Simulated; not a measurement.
# H2Br2, PBE: a self-consistent calculation at fixed positions

Program: an electronic-structure code (development build), plane waves with its own PAW datasets. The cell is strained, with displaced atoms. It was generated, and needn't be a real material.

## Input

Lengths are in Å, energies in eV and positions fractional. Keys for the starting density, mixing and convergence are left out.

```yaml
crystal:
  lattice:
    - [-2.589441, -0.035128, 3.141779]
    - [0.030322, -5.69716, 0.091399]
    - [2.817568, -0.06451, 3.344559]
  atoms:
    - { symbol: H, position: [0.94013, 0.827492, 0.077546] }
    - { symbol: H, position: [0.082283, 0.317808, 0.914367] }
    - { symbol: Br, position: [0.74057, 0.015669, 0.261259] }
    - { symbol: Br, position: [0.267383, 0.504721, 0.746422] }
kpoints:
  mp_grid: { grid: [5, 3, 4], shift: [0.0, 0.0, 0.5] }
magnetization:
  spin_polarized: false
scf:
  occupations: { method: fermi_dirac }
  lower_state_search: "off"
hamiltonian:
  pseudopotentials: { kind: paw }
  xc: pbe
basis:
  ecutwfc: 420
```

## Result

- Free energy: -5599.0419 eV per cell, -1399.7605 eV per atom (its zero depends on the PAW datasets)
- Energy extrapolated to zero smearing: -5599.0419 eV per cell
- Valence electrons: 16
- k-points at the start of the run: 30
- Spin: not polarised

Electrons near each atom are the smooth valence density's integral over a sphere (radii in Å: H 0.66, Br 1.40). The spheres may overlap, only waves up to 11 Å⁻¹ are summed, and the values aren't ionic charges.

| Atom | Electrons |
|---|---|
| H 1 | 0.63 |
| H 2 | 0.70 |
| Br 3 | 6.14 |
| Br 4 | 6.20 |

Long-wave Fourier components of the smooth valence density, as its integral over the cell times exp(-iG·r), in electrons:

| h k l | d, Å | Re | Im |
|---|---|---|---|
| 0 1 0 | 5.695 | 0.01 | -0.40 |
| 0 0 1 | 4.300 | 0.86 | 0.04 |
| 1 0 0 | 4.004 | 0.57 | -0.07 |
| 0 1 1 | 3.478 | -0.01 | -7.45 |
| 0 1 -1 | 3.387 | -0.28 | 7.19 |
| 1 1 0 | 3.295 | 0.13 | 6.88 |
| 1 -1 0 | 3.257 | 0.29 | 6.72 |
| 1 0 1 | 3.235 | 7.41 | -0.36 |
| 1 1 1 | 2.851 | 0.06 | -0.05 |
| 0 2 0 | 2.847 | 4.57 | 0.30 |
| 1 -1 1 | 2.777 | -0.03 | 0.33 |
| 1 0 -1 | 2.698 | -4.04 | -0.05 |
| 1 -1 -1 | 2.447 | 0.60 | -0.23 |
| 1 1 -1 | 2.430 | -0.49 | 0.13 |

This state isn't known to be the ground state.
